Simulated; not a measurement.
# Ru2LiB2, a composed functional: a self-consistent calculation at fixed positions

Program: an electronic-structure code (development build), plane waves with its own PAW datasets. The cell is a known structure type with other elements put in, then strained and with its atoms displaced. It was generated, and needn't be a real material.

## Input

Lengths are in Å, energies in eV and positions fractional. Keys for the starting density, mixing and convergence are left out.

```yaml
crystal:
  lattice:
    - [-0.001409, 3.530137, 0.002894]
    - [3.537312, -0.001409, 0.003583]
    - [1.763825, 1.761031, -4.093137]
  atoms:
    - { symbol: Ru, position: [0.774676, 0.298197, 0.46771] }
    - { symbol: Ru, position: [0.268682, 0.69585, 0.537744] }
    - { symbol: Li, position: [0.029303, 0.077842, 0.014789] }
    - { symbol: B, position: [0.371263, 0.361648, 0.258926] }
    - { symbol: B, position: [0.606069, 0.606329, 0.761262] }
kpoints:
  mp_grid: { grid: [3, 3, 3], shift: [0, 0, 0] }
magnetization:
  spin_polarized: false
scf:
  occupations: { method: cold, width: 0.1324 }
hamiltonian:
  pseudopotentials: { kind: paw }
  xc:
    exchange: hjs_pbesol
    correlation: pbesol
    exx: { coeff: 0.344, omega: 0.262 }
basis:
  ecutwfc: 420
```

## Result

The hybrid ran on the mesh above. Its free energy and density were then corrected to a 6×6×5 mesh, by adding the change that a PBEsol run showed between the two meshes.

- Free energy: -12194.2856 eV per cell, -2438.8571 eV per atom (its zero depends on the PAW datasets)
- Valence electrons: 41
- k-points at the start of the run: 14
- Spin: not polarised

Electrons near each atom are the smooth valence density's integral over a sphere (radii in Å: Ru 1.40, Li 1.40, B 1.15). The spheres may overlap, only waves up to 11 Å⁻¹ are summed, and the values aren't ionic charges.

| Atom | Electrons |
|---|---|
| Ru 1 | 16.26 |
| Ru 2 | 16.29 |
| Li 3 | 3.34 |
| B 4 | 3.49 |
| B 5 | 3.52 |

Long-wave Fourier components of the smooth valence density, as its integral over the cell times exp(-iG·r), in electrons:

| h k l | d, Å | Re | Im |
|---|---|---|---|
| 0 0 1 | 4.096 | -21.3 | 0.19 |
| 0 1 0 | 3.250 | -7.03 | -1.31 |
| 0 1 1 | 3.245 | 1.61 | -1.19 |
| 1 0 0 | 3.244 | 0.03 | -0.58 |
| 1 0 1 | 3.240 | 3.93 | -1.19 |
| 1 -1 0 | 2.500 | -11.5 | 2.88 |
| 1 1 1 | 2.498 | -12.5 | 1.21 |
| 0 1 -1 | 2.164 | 9.22 | -0.19 |
| 1 0 -1 | 2.162 | -0.47 | 0.37 |
| 0 1 2 | 2.159 | 3.77 | -0.98 |
| 1 0 2 | 2.158 | -2.67 | 0.31 |
| 1 1 0 | 2.135 | 13.2 | -2.38 |
| 1 -1 1 | 2.134 | 12.3 | -1.59 |
| 1 -1 -1 | 2.134 | 13.9 | -1.14 |

This state isn't known to be the ground state.
